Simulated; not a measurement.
# Pb2Ti2O6, PBE +U: a self-consistent calculation at fixed positions

Program: an electronic-structure code (development build), plane waves with its own PAW datasets. The cell matches entry 2107523 of the Crystallography Open Database, at 0.962 times its volume per atom.

## Input

Lengths are in Å, energies in eV and positions fractional. Keys for the starting density, mixing and convergence are left out.

```yaml
crystal:
  lattice:
    - [3.86137111, 3.86137111, 0.0]
    - [0.0, 3.86137111, 4.07123575]
    - [3.86137111, 0.0, 4.07123575]
  atoms:
    - { symbol: Pb, position: [0.0, 0.0, 0.0] }
    - { symbol: Pb, position: [0.5, 0.5, 0.5] }
    - { symbol: Ti, position: [0.23265, 0.26735, 0.26735] }
    - { symbol: Ti, position: [0.73265, 0.76735, 0.76735] }
    - { symbol: O, position: [0.449, 0.051, 0.051] }
    - { symbol: O, position: [0.949, 0.551, 0.551] }
    - { symbol: O, position: [0.4475, 0.5525, 0.0525] }
    - { symbol: O, position: [0.9475, 0.0525, 0.5525] }
    - { symbol: O, position: [0.4475, 0.0525, 0.5525] }
    - { symbol: O, position: [0.9475, 0.5525, 0.0525] }
kpoints:
  mp_grid: { grid: [4, 4, 4], shift: [0.0, 0.5, 0.5] }
magnetization:
  spin_polarized: true
scf:
  occupations: { method: fermi_dirac }
hamiltonian:
  pseudopotentials: { kind: paw }
  xc: pbe
  hubbard:
    projectors: all-electron-ortho-atomic
    sites: [{ species: Ti, l: d, u_eff: 4.92 }]
basis:
  ecutwfc: 420
```

## Result

- Free energy: -32216.2586 eV per cell, -3221.6259 eV per atom (its zero depends on the PAW datasets)
- Energy extrapolated to zero smearing: -32216.2586 eV per cell
- Valence electrons: 88
- k-points at the start of the run: 11
- Spin: collinear, with every site's spin moment under 0.01 μB

Electrons near each atom are the smooth valence density's integral over a sphere (radii in Å: Pb 1.40, Ti 1.40, O 0.95). The spheres may overlap, only waves up to 11 Å⁻¹ are summed, and the values aren't ionic charges.

| Atom | Electrons |
|---|---|
| Pb 1 | 11.88 |
| Pb 2 | 11.88 |
| Ti 3 | 12.12 |
| Ti 4 | 12.12 |
| O 5 | 5.75 |
| O 6 | 5.75 |
| O 7 | 5.76 |
| O 8 | 5.76 |
| O 9 | 5.76 |
| O 10 | 5.76 |

Long-wave Fourier components of the smooth valence density, as its integral over the cell times exp(-iG·r), in electrons:

| h k l | d, Å | Re | Im |
|---|---|---|---|
| 0 1 1 | 4.071 | -5.89 | 10.1 |
| 1 0 1 | 3.861 | -8.53 | 0.00 |
| 1 1 0 | 3.861 | -8.53 | 0.00 |
| 1 0 -1 | 2.802 | 20.1 | -2.24 |
| 1 1 2 | 2.802 | 20.1 | 2.24 |
| 1 2 1 | 2.802 | 20.1 | 2.24 |
| 1 -1 0 | 2.802 | 20.1 | -2.24 |
| 2 1 1 | 2.730 | 18.1 | 0.00 |
| 0 1 -1 | 2.730 | 18.1 | 0.00 |
| 0 0 2 | 2.268 | 16.8 | -10.8 |
| 0 2 0 | 2.268 | 16.8 | -10.8 |
| 2 0 0 | 2.268 | 16.8 | 10.8 |
| 2 2 2 | 2.268 | 16.8 | -10.8 |
| 0 2 2 | 2.036 | 22.5 | -22.3 |

This state isn't known to be the ground state.
